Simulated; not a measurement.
# Eu2Au4, r2SCAN: a self-consistent calculation at fixed positions

Program: an electronic-structure code (development build), plane waves with its own PAW datasets. The cell is a known structure type with other elements put in, at an estimated volume. It was generated, and needn't be a real material.

## Input

Lengths are in Å, energies in eV and positions fractional. Keys for the starting density, mixing and convergence are left out.

```yaml
crystal:
  lattice:
    - [-2.37980536, 3.665418, 4.16724625]
    - [4.75961171, 0.0, 0.0]
    - [2.37980536, 3.665418, -4.16724625]
  atoms:
    - { symbol: Eu, position: [0.8, 0.55, 0.7] }
    - { symbol: Eu, position: [0.2, 0.45, 0.3] }
    - { symbol: Au, position: [0.22, 0.17, 0.88] }
    - { symbol: Au, position: [0.62, 0.17, 0.28] }
    - { symbol: Au, position: [0.78, 0.83, 0.12] }
    - { symbol: Au, position: [0.38, 0.83, 0.72] }
kpoints:
  mp_grid: { grid: [3, 4, 3], shift: [0.5, 0.5, 0.5] }
magnetization:
  spin_polarized: false
scf:
  occupations: { method: fermi_dirac }
  lower_state_search: standard
hamiltonian:
  pseudopotentials: { kind: paw }
  xc: r2scan
basis:
  ecutwfc: 500
```

## Result

- Free energy: -70204.2598 eV per cell, -11700.7100 eV per atom (its zero depends on the PAW datasets)
- Energy extrapolated to zero smearing: -70204.0924 eV per cell
- Valence electrons: 110
- k-points at the start of the run: 12
- Spin: not polarised

Electrons near each atom are the smooth valence density's integral over a sphere (radii in Å: Eu 1.40, Au 1.40). The spheres may overlap, only waves up to 11 Å⁻¹ are summed, and the values aren't ionic charges.

| Atom | Electrons |
|---|---|
| Eu 1 | 14.62 |
| Eu 2 | 14.62 |
| Au 3 | 17.89 |
| Au 4 | 17.89 |
| Au 5 | 17.89 |
| Au 6 | 17.89 |

Long-wave Fourier components of the smooth valence density, as its integral over the cell times exp(-iG·r), in electrons:

| h k l | d, Å | Re | Im |
|---|---|---|---|
| 0 0 1 | 5.505 | 9.16 | 0.00 |
| 1 0 0 | 5.505 | -9.16 | 0.00 |
| 1 0 -1 | 4.167 | -11.8 | 0.00 |
| 0 1 0 | 4.133 | 5.25 | 0.00 |
| 1 -1 -1 | 4.133 | 5.25 | 0.00 |
| 1 0 1 | 3.665 | 21.9 | 0.00 |
| 0 1 -1 | 2.883 | 22.6 | 0.00 |
| 1 1 0 | 2.883 | -22.6 | 0.00 |
| 1 -1 -2 | 2.883 | 22.6 | 0.00 |
| 2 -1 -1 | 2.883 | -22.6 | 0.00 |
| 0 0 2 | 2.752 | -33.2 | 0.00 |
| 2 0 0 | 2.752 | -33.2 | 0.00 |
| 0 1 2 | 2.742 | 33.6 | 0.00 |
| 1 1 1 | 2.742 | 33.6 | 0.00 |

This state isn't known to be the ground state.
